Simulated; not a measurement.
# B3N6NaSr4, PBE: a self-consistent calculation at fixed positions

Program: an electronic-structure code (development build), plane waves with its own PAW datasets. The cell matches entry 8103450 of the Crystallography Open Database, at 0.987 times its volume per atom.

## Input

Lengths are in Å, energies in eV and positions fractional. Keys for the starting density, mixing and convergence are left out.

```yaml
crystal:
  lattice:
    - [-3.766863, 3.766863, 3.766863]
    - [3.766863, -3.766863, 3.766863]
    - [3.766863, 3.766863, -3.766863]
  atoms:
    - { symbol: B, position: [0.0, 0.5, 0.5] }
    - { symbol: B, position: [0.5, 0.0, 0.5] }
    - { symbol: B, position: [0.5, 0.5, 0.0] }
    - { symbol: "N", position: [0.0, 0.325, 0.325] }
    - { symbol: "N", position: [0.325, 0.0, 0.325] }
    - { symbol: "N", position: [0.0, 0.675, 0.675] }
    - { symbol: "N", position: [0.675, 0.0, 0.675] }
    - { symbol: "N", position: [0.325, 0.325, 0.0] }
    - { symbol: "N", position: [0.675, 0.675, 0.0] }
    - { symbol: Na, position: [0.0, 0.0, 0.0] }
    - { symbol: Sr, position: [0.5, 0.5, 0.5] }
    - { symbol: Sr, position: [0.5, 0.0, 0.0] }
    - { symbol: Sr, position: [0.0, 0.0, 0.5] }
    - { symbol: Sr, position: [0.0, 0.5, 0.0] }
kpoints:
  mp_grid: { grid: [4, 4, 4], shift: [0.5, 0.5, 0.5] }
magnetization:
  spin_polarized: false
scf:
  occupations: { method: gaussian, width: 0.0718 }
  lower_state_search: "off"
hamiltonian:
  pseudopotentials: { kind: paw }
  xc: pbe
basis:
  ecutwfc: 420
```

## Result

- Free energy: -18449.6664 eV per cell, -1317.8333 eV per atom (its zero depends on the PAW datasets)
- Energy extrapolated to zero smearing: -18449.6664 eV per cell
- Valence electrons: 88
- k-points at the start of the run: 6
- Spin: not polarised

Electrons near each atom are the smooth valence density's integral over a sphere (radii in Å: B 1.15, N 1.02, Na 1.40, Sr 1.40). The spheres may overlap, only waves up to 11 Å⁻¹ are summed, and the values aren't ionic charges.

| Atom | Electrons |
|---|---|
| B 1 | 4.60 |
| B 2 | 4.60 |
| B 3 | 4.60 |
| N 4 | 5.12 |
| N 5 | 5.12 |
| N 6 | 5.12 |
| N 7 | 5.12 |
| N 8 | 5.12 |
| N 9 | 5.12 |
| Na 10 | 8.52 |
| Sr 11 | 8.07 |
| Sr 12 | 8.07 |
| Sr 13 | 8.07 |
| Sr 14 | 8.07 |

Long-wave Fourier components of the smooth valence density, as its integral over the cell times exp(-iG·r), in electrons:

| h k l | d, Å | Re | Im |
|---|---|---|---|
| 0 0 1 | 5.327 | 6.66 | 0.00 |
| 0 1 0 | 5.327 | 6.66 | 0.00 |
| 0 1 -1 | 5.327 | 6.66 | 0.00 |
| 1 0 0 | 5.327 | 6.66 | 0.00 |
| 1 0 -1 | 5.327 | 6.66 | 0.00 |
| 1 -1 0 | 5.327 | 6.66 | 0.00 |
| 1 1 -1 | 3.767 | 0.60 | 0.00 |
| 1 -1 1 | 3.767 | 0.60 | 0.00 |
| 1 -1 -1 | 3.767 | 0.60 | 0.00 |
| 1 1 0 | 3.076 | -5.55 | 0.00 |
| 0 1 1 | 3.076 | -5.55 | 0.00 |
| 0 1 -2 | 3.076 | -5.55 | 0.00 |
| 0 2 -1 | 3.076 | -5.55 | 0.00 |
| 1 0 1 | 3.076 | -5.55 | 0.00 |

This state isn't known to be the ground state.
